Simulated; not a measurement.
# Cu2Al2Br8, a composed functional: a self-consistent calculation at fixed positions

Program: an electronic-structure code (development build), plane waves with its own PAW datasets. The cell matches entry 4322712 of the Crystallography Open Database, at 1.017 times its volume per atom.

## Input

Lengths are in Å, energies in eV and positions fractional. Keys for the starting density, mixing and convergence are left out.

```yaml
crystal:
  lattice:
    - [5.764582, 0.0, 0.0]
    - [0.0, 5.764582, 0.0]
    - [0.0, 0.0, 10.664694]
  atoms:
    - { symbol: Cu, position: [0.5, 0.5, 0.5] }
    - { symbol: Cu, position: [0.5, 0.5, 0.0] }
    - { symbol: Al, position: [0.5, 0.0, 0.25] }
    - { symbol: Al, position: [0.0, 0.5, 0.75] }
    - { symbol: Br, position: [0.74091, 0.22883, 0.37257] }
    - { symbol: Br, position: [0.22883, 0.25909, 0.62743] }
    - { symbol: Br, position: [0.25909, 0.77117, 0.37257] }
    - { symbol: Br, position: [0.77117, 0.74091, 0.62743] }
    - { symbol: Br, position: [0.74091, 0.77117, 0.12743] }
    - { symbol: Br, position: [0.22883, 0.74091, 0.87257] }
    - { symbol: Br, position: [0.25909, 0.22883, 0.12743] }
    - { symbol: Br, position: [0.77117, 0.25909, 0.87257] }
kpoints:
  mp_grid: { grid: [3, 3, 2], shift: [0.0, 0.0, 0.0] }
magnetization:
  spin_polarized: false
scf:
  occupations: { method: fermi_dirac }
  lower_state_search: "off"
hamiltonian:
  pseudopotentials: { kind: paw }
  xc: { exchange: r2scan, correlation: pbe }
basis:
  ecutwfc: 500
```

## Result

- Free energy: -36693.7650 eV per cell, -3057.8137 eV per atom (its zero depends on the PAW datasets)
- Energy extrapolated to zero smearing: -36693.7650 eV per cell
- Valence electrons: 100
- k-points at the start of the run: 6
- Spin: not polarised

Electrons near each atom are the smooth valence density's integral over a sphere (radii in Å: Cu 1.40, Al 1.40, Br 1.40). The spheres may overlap, only waves up to 11 Å⁻¹ are summed, and the values aren't ionic charges.

| Atom | Electrons |
|---|---|
| Cu 1 | 18.36 |
| Cu 2 | 18.36 |
| Al 3 | 2.35 |
| Al 4 | 2.35 |
| Br 5 | 6.20 |
| Br 6 | 6.20 |
| Br 7 | 6.20 |
| Br 8 | 6.20 |
| Br 9 | 6.20 |
| Br 10 | 6.20 |
| Br 11 | 6.20 |
| Br 12 | 6.20 |

Long-wave Fourier components of the smooth valence density, as its integral over the cell times exp(-iG·r), in electrons:

| h k l | d, Å | Re | Im |
|---|---|---|---|
| 0 1 0 | 5.765 | -33.3 | 0.00 |
| 1 0 0 | 5.765 | -33.3 | 0.00 |
| 0 0 2 | 5.332 | 29.9 | 0.00 |
| 0 1 1 | 5.071 | 0.00 | -5.75 |
| 0 1 -1 | 5.071 | 0.00 | 5.75 |
| 1 0 1 | 5.071 | 0.00 | 5.75 |
| 1 0 -1 | 5.071 | 0.00 | -5.75 |
| 1 1 0 | 4.076 | 30.3 | 0.00 |
| 1 -1 0 | 4.076 | 30.3 | 0.00 |
| 0 1 2 | 3.914 | -32.0 | 0.00 |
| 0 1 -2 | 3.914 | -32.0 | 0.00 |
| 1 0 2 | 3.914 | -32.0 | 0.00 |
| 1 0 -2 | 3.914 | -32.0 | 0.00 |
| 1 1 2 | 3.238 | 31.3 | 25.9 |

This state isn't known to be the ground state.
